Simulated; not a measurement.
# PbMg2, r2SCAN: a self-consistent calculation at fixed positions

Program: an electronic-structure code (development build), plane waves with its own PAW datasets. The cell matches entry 8101623 of the Crystallography Open Database, at 1.020 times its volume per atom.

## Input

Lengths are in Å, energies in eV and positions fractional. Keys for the starting density, mixing and convergence are left out.

```yaml
crystal:
  lattice:
    - [0.0, 3.430377, 3.430377]
    - [3.430377, 0.0, 3.430377]
    - [3.430377, 3.430377, 0.0]
  atoms:
    - { symbol: Pb, position: [0.0, 0.0, 0.0] }
    - { symbol: Mg, position: [0.25, 0.25, 0.25] }
    - { symbol: Mg, position: [0.75, 0.75, 0.75] }
kpoints:
  mp_grid: { grid: [5, 5, 5], shift: [0.0, 0.0, 0.0] }
magnetization:
  spin_polarized: false
scf:
  occupations: { method: fermi_dirac }
  lower_state_search: "off"
hamiltonian:
  pseudopotentials: { kind: paw }
  xc: r2scan
basis:
  ecutwfc: 500
```

## Result

- Free energy: -15774.1194 eV per cell, -5258.0398 eV per atom (its zero depends on the PAW datasets)
- Energy extrapolated to zero smearing: -15774.1144 eV per cell
- Valence electrons: 34
- k-points at the start of the run: 10
- Spin: not polarised

Electrons near each atom are the smooth valence density's integral over a sphere (radii in Å: Pb 1.40, Mg 1.40). The spheres may overlap, only waves up to 11 Å⁻¹ are summed, and the values aren't ionic charges.

| Atom | Electrons |
|---|---|
| Pb 1 | 12.30 |
| Mg 2 | 8.81 |
| Mg 3 | 8.81 |

Long-wave Fourier components of the smooth valence density, as its integral over the cell times exp(-iG·r), in electrons:

| h k l | d, Å | Re | Im |
|---|---|---|---|
| 0 0 1 | 3.961 | 9.66 | 0.00 |
| 0 1 0 | 3.961 | 9.66 | 0.00 |
| 1 0 0 | 3.961 | 9.66 | 0.00 |
| 1 1 1 | 3.961 | 9.66 | 0.00 |
| 0 1 1 | 3.430 | -6.28 | 0.00 |
| 1 0 1 | 3.430 | -6.28 | 0.00 |
| 1 1 0 | 3.430 | -6.28 | 0.00 |
| 0 1 -1 | 2.426 | 18.5 | 0.00 |
| 1 0 -1 | 2.426 | 18.5 | 0.00 |
| 1 1 2 | 2.426 | 18.5 | 0.00 |
| 1 2 1 | 2.426 | 18.5 | 0.00 |
| 1 -1 0 | 2.426 | 18.5 | 0.00 |
| 2 1 1 | 2.426 | 18.5 | 0.00 |
| 1 1 -1 | 2.069 | 4.36 | 0.00 |

This state isn't known to be the ground state.
